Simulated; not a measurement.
# Al4O6, r2SCAN: a self-consistent calculation at fixed positions

Program: an electronic-structure code (development build), plane waves with its own PAW datasets. The cell is a crystal's, with a point defect. It was generated, and needn't be a real material.

## Input

Lengths are in Å, energies in eV and positions fractional. Keys for the starting density, mixing and convergence are left out.

```yaml
crystal:
  lattice:
    - [2.350586, 4.161774, 0.035513]
    - [-2.363545, 4.169256, -0.005726]
    - [0.041857, -2.761356, 4.361801]
  atoms:
    - { symbol: Al, position: [0.356705, 0.34254, 0.060067] }
    - { symbol: Al, position: [0.14225, 0.149391, 0.449541] }
    - { symbol: O, position: [0.642629, 0.648371, 0.935081] }
    - { symbol: Al, position: [0.857958, 0.8481, 0.565006] }
    - { symbol: Al, position: [0.954938, 0.545396, 0.755257] }
    - { symbol: O, position: [0.249529, 0.953105, 0.74895] }
    - { symbol: O, position: [0.561093, 0.238072, 0.752013] }
    - { symbol: O, position: [0.041627, 0.443271, 0.233655] }
    - { symbol: O, position: [0.738418, 0.076218, 0.247523] }
    - { symbol: O, position: [0.434048, 0.738229, 0.236618] }
kpoints:
  mp_grid: { grid: [5, 5, 4], shift: [0.5, 0.5, 0.5] }
magnetization:
  spin_polarized: false
scf:
  occupations: { method: fermi_dirac, width: 0.0434 }
  lower_state_search: "off"
hamiltonian:
  pseudopotentials: { kind: paw }
  xc: r2scan
basis:
  ecutwfc: 500
```

## Result

- Free energy: -5562.3613 eV per cell, -556.2361 eV per atom (its zero depends on the PAW datasets)
- Energy extrapolated to zero smearing: -5562.3502 eV per cell
- Valence electrons: 48
- k-points at the start of the run: 50
- Spin: not polarised

Electrons near each atom are the smooth valence density's integral over a sphere (radii in Å: Al 1.40, O 0.95). The spheres may overlap, only waves up to 11 Å⁻¹ are summed, and the values aren't ionic charges.

| Atom | Electrons |
|---|---|
| Al 1 | 4.36 |
| Al 2 | 3.95 |
| O 3 | 5.50 |
| Al 4 | 3.67 |
| Al 5 | 3.44 |
| O 6 | 5.77 |
| O 7 | 5.78 |
| O 8 | 5.80 |
| O 9 | 5.84 |
| O 10 | 5.82 |

Long-wave Fourier components of the smooth valence density, as its integral over the cell times exp(-iG·r), in electrons:

| h k l | d, Å | Re | Im |
|---|---|---|---|
| 0 0 1 | 4.371 | 4.55 | -2.28 |
| 1 1 -1 | 3.962 | -2.37 | -5.71 |
| 1 0 0 | 3.931 | -6.14 | 1.88 |
| 0 1 0 | 3.907 | 1.18 | 0.79 |
| 1 1 0 | 3.527 | -0.55 | -4.10 |
| 0 1 -1 | 3.499 | -6.17 | -0.81 |
| 1 0 -1 | 3.446 | -6.34 | 7.05 |
| 1 0 1 | 2.583 | -0.20 | -1.61 |
| 1 1 -2 | 2.567 | -4.88 | -2.28 |
| 0 1 1 | 2.548 | -0.48 | 6.20 |
| 1 2 -1 | 2.396 | -5.47 | 4.01 |
| 2 1 -1 | 2.389 | -4.94 | -3.78 |
| 1 -1 0 | 2.357 | -5.22 | 2.09 |
| 1 1 1 | 2.227 | 0.14 | -1.27 |

This state isn't known to be the ground state.
